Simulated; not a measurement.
# S2Na4O8, PBE: a self-consistent calculation at fixed positions

Program: an electronic-structure code (development build), plane waves with its own PAW datasets. The cell is a slab in vacuum. It was generated, and needn't be a real material.

## Input

Lengths are in Å, energies in eV and positions fractional. Keys for the starting density, mixing and convergence are left out.

```yaml
crystal:
  lattice:
    - [5.484556, 0.0, 0.0]
    - [1.551699, -6.582503, 0.0]
    - [0.0, 0.0, 21.00689271]
  atoms:
    - { symbol: S, position: [0.133798, 0.179617, 0.44070865] }
    - { symbol: S, position: [0.524377, 0.612286, 0.49529816] }
    - { symbol: Na, position: [0.628363, 0.083544, 0.50767932] }
    - { symbol: Na, position: [0.227323, 0.989075, 0.5953709] }
    - { symbol: Na, position: [0.051561, 0.699222, 0.42700176] }
    - { symbol: Na, position: [0.000713, 0.531078, 0.56346751] }
    - { symbol: O, position: [0.374292, 0.077137, 0.4157697] }
    - { symbol: O, position: [0.170311, 0.235141, 0.5074664] }
    - { symbol: O, position: [0.035721, 0.366455, 0.4046291] }
    - { symbol: O, position: [0.974411, 0.039629, 0.43724178] }
    - { symbol: O, position: [0.299713, 0.714871, 0.52193633] }
    - { symbol: O, position: [0.493806, 0.566928, 0.42910031] }
    - { symbol: O, position: [0.653379, 0.418677, 0.53561111] }
    - { symbol: O, position: [0.715796, 0.73994, 0.49578475] }
kpoints:
  mp_grid: { grid: [4, 3, 1], shift: [0.0, 0.0, 0.0] }
magnetization:
  spin_polarized: false
scf:
  occupations: { method: fermi_dirac }
  lower_state_search: "off"
hamiltonian:
  pseudopotentials: { kind: paw }
  xc: pbe
efield:
  axis: 3
  dipole_correction: true
basis:
  ecutwfc: 420
```

## Result

- Free energy: -12288.8445 eV per cell, -877.7746 eV per atom (its zero depends on the PAW datasets)
- Energy extrapolated to zero smearing: -12288.7669 eV per cell
- Valence electrons: 96
- k-points at the start of the run: 7
- Spin: not polarised

Electrons near each atom are the smooth valence density's integral over a sphere (radii in Å: S 1.32, Na 1.40, O 0.95). The spheres may overlap, only waves up to 11 Å⁻¹ are summed, and the values aren't ionic charges.

| Atom | Electrons |
|---|---|
| S 1 | 10.72 |
| S 2 | 10.33 |
| Na 3 | 8.38 |
| Na 4 | 8.18 |
| Na 5 | 8.39 |
| Na 6 | 8.36 |
| O 7 | 5.95 |
| O 8 | 5.97 |
| O 9 | 5.90 |
| O 10 | 6.01 |
| O 11 | 6.10 |
| O 12 | 5.95 |
| O 13 | 5.81 |
| O 14 | 5.94 |

Long-wave Fourier components of the smooth valence density, as its integral over the cell times exp(-iG·r), in electrons:

| h k l | d, Å | Re | Im |
|---|---|---|---|
| 0 0 1 | 21.007 | -88.5 | -6.60 |
| 0 0 2 | 10.503 | 68.3 | 11.2 |
| 0 0 3 | 7.002 | -41.6 | -12.2 |
| 0 1 0 | 6.582 | -1.63 | 1.19 |
| 0 1 1 | 6.281 | 0.24 | -0.84 |
| 0 1 -1 | 6.281 | 3.87 | -2.22 |
| 0 1 2 | 5.578 | -0.35 | 2.20 |
| 0 1 -2 | 5.578 | -5.60 | 2.38 |
| 1 0 0 | 5.338 | 7.44 | -11.6 |
| 0 0 4 | 5.252 | 15.6 | 9.21 |
| 1 0 1 | 5.174 | -6.04 | 6.79 |
| 1 0 -1 | 5.174 | -5.03 | 11.4 |
| 0 1 3 | 4.796 | 1.68 | -5.20 |
| 0 1 -3 | 4.796 | 5.58 | -0.52 |

This state isn't known to be the ground state.
